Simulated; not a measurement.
# I2Br2O2Cl, PBE: a self-consistent calculation at fixed positions

Program: an electronic-structure code (development build), plane waves with its own PAW datasets. The cell is a crystal's, with a point defect. It was generated, and needn't be a real material.

## Input

Lengths are in Å, energies in eV and positions fractional. Keys for the starting density, mixing and convergence are left out.

```yaml
crystal:
  lattice:
    - [4.340688, 0.018842, -0.047444]
    - [0.018842, 4.427582, -0.010174]
    - [-0.10887, -0.023347, 9.723511]
  atoms:
    - { symbol: I, position: [0.260491, 0.251577, 0.649916] }
    - { symbol: I, position: [0.751632, 0.740226, 0.34995] }
    - { symbol: Br, position: [0.260603, 0.257624, 0.209179] }
    - { symbol: Br, position: [0.749227, 0.760064, 0.796853] }
    - { symbol: O, position: [0.761298, 0.242804, 0.993393] }
    - { symbol: O, position: [0.257506, 0.750768, 0.999081] }
    - { symbol: Cl, position: [0.237466, 0.263505, 0.941119] }
kpoints:
  mp_grid: { grid: [4, 4, 2], shift: [0.0, 0.0, 0.0] }
magnetization:
  spin_polarized: false
scf:
  occupations: { method: fermi_dirac, width: 0.022 }
  lower_state_search: "off"
hamiltonian:
  pseudopotentials: { kind: paw }
  xc: pbe
basis:
  ecutwfc: 420
```

## Result

- Free energy: -22794.1707 eV per cell, -3256.3101 eV per atom (its zero depends on the PAW datasets)
- Energy extrapolated to zero smearing: -22794.1629 eV per cell
- Valence electrons: 67
- k-points at the start of the run: 20
- Spin: not polarised

Electrons near each atom are the smooth valence density's integral over a sphere (radii in Å: I 1.40, Br 1.40, O 0.95, Cl 1.28). The spheres may overlap, only waves up to 11 Å⁻¹ are summed, and the values aren't ionic charges.

| Atom | Electrons |
|---|---|
| I 1 | 14.85 |
| I 2 | 14.87 |
| Br 3 | 5.75 |
| Br 4 | 5.74 |
| O 5 | 5.23 |
| O 6 | 5.21 |
| Cl 7 | 5.89 |

Long-wave Fourier components of the smooth valence density, as its integral over the cell times exp(-iG·r), in electrons:

| h k l | d, Å | Re | Im |
|---|---|---|---|
| 0 0 1 | 9.722 | 2.42 | 2.51 |
| 0 0 2 | 4.861 | -2.22 | 4.24 |
| 0 1 0 | 4.427 | -1.00 | -4.61 |
| 1 0 0 | 4.340 | -0.53 | -4.49 |
| 0 1 -1 | 4.036 | -13.3 | -4.80 |
| 0 1 1 | 4.022 | 14.2 | -3.14 |
| 1 0 -1 | 3.996 | -12.6 | -3.61 |
| 1 0 1 | 3.931 | 14.0 | -4.31 |
| 0 1 -2 | 3.281 | 21.2 | -1.94 |
| 1 0 -2 | 3.273 | 22.3 | -3.60 |
| 0 1 2 | 3.266 | -20.7 | -3.00 |
| 0 0 3 | 3.241 | 26.4 | 4.18 |
| 1 0 2 | 3.202 | -20.5 | -1.41 |
| 1 1 0 | 3.112 | -21.1 | 0.43 |

This state isn't known to be the ground state.
